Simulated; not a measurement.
# Nb2B2O8, PBE: a self-consistent calculation at fixed positions

Program: an electronic-structure code (development build), plane waves with its own PAW datasets. The cell is a slab in vacuum. It was generated, and needn't be a real material.

## Input

Lengths are in Å, energies in eV and positions fractional. Keys for the starting density, mixing and convergence are left out.

```yaml
crystal:
  lattice:
    - [4.912548, 0.0, 0.0]
    - [-1.489443, 5.044757, 0.0]
    - [0.0, 0.0, 12.595886]
  atoms:
    - { symbol: Nb, position: [0.570006, 0.969217, 0.149106] }
    - { symbol: Nb, position: [0.174082, 0.321096, 0.062949] }
    - { symbol: B, position: [0.898949, 0.614764, 0.226284] }
    - { symbol: B, position: [0.288029, 0.186038, 0.311144] }
    - { symbol: O, position: [0.813684, 0.294089, 0.164217] }
    - { symbol: O, position: [0.511929, 0.019577, 0.325475] }
    - { symbol: O, position: [0.158356, 0.678031, 0.172421] }
    - { symbol: O, position: [0.273833, 0.184964, 0.189924] }
    - { symbol: O, position: [0.865132, 0.002722, 0.035751] }
    - { symbol: O, position: [0.399353, 0.125672, 0.001901] }
    - { symbol: O, position: [0.513635, 0.613593, 0.025491] }
    - { symbol: O, position: [0.705264, 0.730481, 0.237987] }
kpoints:
  mp_grid: { grid: [4, 4, 1], shift: [0.5, 0.0, 0.0] }
magnetization:
  spin_polarized: false
scf:
  occupations: { method: fermi_dirac }
  lower_state_search: "off"
hamiltonian:
  pseudopotentials: { kind: paw }
  xc: pbe
basis:
  ecutwfc: 420
```

## Result

- Free energy: -13953.5991 eV per cell, -1162.7999 eV per atom (its zero depends on the PAW datasets)
- Energy extrapolated to zero smearing: -13953.4971 eV per cell
- Valence electrons: 80
- k-points at the start of the run: 8
- Spin: not polarised

Electrons near each atom are the smooth valence density's integral over a sphere (radii in Å: Nb 1.40, B 1.15, O 0.95). The spheres may overlap, only waves up to 11 Å⁻¹ are summed, and the values aren't ionic charges.

| Atom | Electrons |
|---|---|
| Nb 1 | 12.00 |
| Nb 2 | 12.14 |
| B 3 | 4.65 |
| B 4 | 2.90 |
| O 5 | 5.86 |
| O 6 | 5.54 |
| O 7 | 5.84 |
| O 8 | 5.88 |
| O 9 | 5.67 |
| O 10 | 5.61 |
| O 11 | 5.53 |
| O 12 | 5.99 |

Long-wave Fourier components of the smooth valence density, as the integral over the cell of the density times exp(-iG·r), in electrons:

| h k l | d, Å | Re | Im |
|---|---|---|---|
| 0 0 1 | 12.596 | 41.3 | -49.3 |
| 0 0 2 | 6.298 | -2.14 | -31.0 |
| 0 1 0 | 5.045 | 13.1 | -8.27 |
| 1 0 0 | 4.712 | -12.2 | -2.95 |
| 0 1 1 | 4.683 | 0.99 | -16.2 |
| 0 1 -1 | 4.683 | 4.45 | 0.73 |
| 1 0 1 | 4.413 | -1.20 | 2.26 |
| 1 0 -1 | 4.413 | -3.48 | -11.0 |
| 0 0 3 | 4.199 | -1.50 | -6.31 |
| 1 -1 0 | 4.065 | 0.17 | 8.92 |
| 0 1 2 | 3.937 | -5.67 | -7.22 |
| 0 1 -2 | 3.937 | 2.57 | -8.22 |
| 1 -1 1 | 3.869 | 9.67 | 15.4 |
| 1 -1 -1 | 3.869 | 2.65 | 4.33 |

This state isn't known to be the ground state.
